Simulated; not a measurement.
# Fe12Sn4, r2SCAN: a self-consistent calculation at fixed positions

Program: an electronic-structure code (development build), plane waves with its own PAW datasets. The cell is a slab in vacuum. It was generated, and needn't be a real material.

## Input

Lengths are in Å, energies in eV and positions fractional. Keys for the starting density, mixing and convergence are left out.

```yaml
crystal:
  lattice:
    - [5.554273, 0.0, 0.0]
    - [2.741328, 4.848594, 0.0]
    - [0.0, 0.0, 23.94543124]
  atoms:
    - { symbol: Fe, position: [0.842534, 0.842509, 0.36215568] }
    - { symbol: Fe, position: [0.85944, 0.843266, 0.55222925] }
    - { symbol: Fe, position: [0.142401, 0.691035, 0.45697655] }
    - { symbol: Fe, position: [0.182507, 0.658391, 0.64502623] }
    - { symbol: Fe, position: [0.298008, 0.875718, 0.35497377] }
    - { symbol: Fe, position: [0.285072, 0.855477, 0.5454503] }
    - { symbol: Fe, position: [0.144027, 0.17048, 0.44768199] }
    - { symbol: Fe, position: [0.150345, 0.162784, 0.64249161] }
    - { symbol: Fe, position: [0.86349, 0.309671, 0.36723479] }
    - { symbol: Fe, position: [0.865733, 0.291552, 0.55088868] }
    - { symbol: Fe, position: [0.654683, 0.180929, 0.45713716] }
    - { symbol: Fe, position: [0.725573, 0.115874, 0.63921308] }
    - { symbol: Sn, position: [0.334024, 0.345544, 0.35878627] }
    - { symbol: Sn, position: [0.329071, 0.327326, 0.5491522] }
    - { symbol: Sn, position: [0.656982, 0.643331, 0.45426299] }
    - { symbol: Sn, position: [0.663346, 0.668591, 0.6407819] }
kpoints:
  mp_grid: { grid: [4, 4, 1], shift: [0.5, 0.0, 0.0] }
magnetization:
  spin_polarized: false
scf:
  occupations: { method: gaussian, width: 0.1491 }
  lower_state_search: "off"
hamiltonian:
  pseudopotentials: { kind: paw }
  xc: r2scan
efield:
  axis: 3
  dipole_correction: true
  amplitude: -0.188
basis:
  ecutwfc: 500
```

## Result

- Free energy: -77960.5877 eV per cell, -4872.5367 eV per atom (its zero depends on the PAW datasets)
- Energy extrapolated to zero smearing: -77960.2947 eV per cell
- Valence electrons: 248
- k-points at the start of the run: 8
- Spin: not polarised

Electrons near each atom are the smooth valence density's integral over a sphere (radii in Å: Fe 1.40, Sn 1.40). The spheres may overlap, only waves up to 11 Å⁻¹ are summed, and the values aren't ionic charges.

| Atom | Electrons |
|---|---|
| Fe 1 | 15.32 |
| Fe 2 | 15.67 |
| Fe 3 | 15.54 |
| Fe 4 | 15.35 |
| Fe 5 | 15.35 |
| Fe 6 | 15.64 |
| Fe 7 | 15.62 |
| Fe 8 | 15.40 |
| Fe 9 | 15.57 |
| Fe 10 | 15.67 |
| Fe 11 | 15.56 |
| Fe 12 | 15.49 |
| Sn 13 | 12.29 |
| Sn 14 | 12.34 |
| Sn 15 | 12.35 |
| Sn 16 | 12.29 |

Long-wave Fourier components of the smooth valence density, as the integral over the cell of the density times exp(-iG·r), in electrons:

| h k l | d, Å | Re | Im |
|---|---|---|---|
| 0 0 1 | 23.945 | -196 | 2.02 |
| 0 0 2 | 11.973 | 76.1 | -1.87 |
| 0 0 3 | 7.982 | 30.0 | -0.24 |
| 0 0 4 | 5.986 | -62.2 | 1.90 |
| 0 1 0 | 4.849 | 19.0 | -4.37 |
| 1 0 0 | 4.835 | 26.3 | -4.63 |
| 1 1 0 | 4.804 | 18.4 | -0.14 |
| 0 0 5 | 4.789 | 23.5 | -1.18 |
| 0 1 1 | 4.752 | -15.9 | 4.75 |
| 0 1 -1 | 4.752 | -13.1 | 4.29 |
| 1 0 1 | 4.739 | -22.0 | 4.54 |
| 1 0 -1 | 4.739 | -20.0 | 0.86 |
| 1 1 1 | 4.710 | -18.8 | 1.82 |
| 1 1 -1 | 4.710 | -12.3 | -2.31 |

This state isn't known to be the ground state. Spin polarisation was switched off, and a magnetic state may lie much lower.
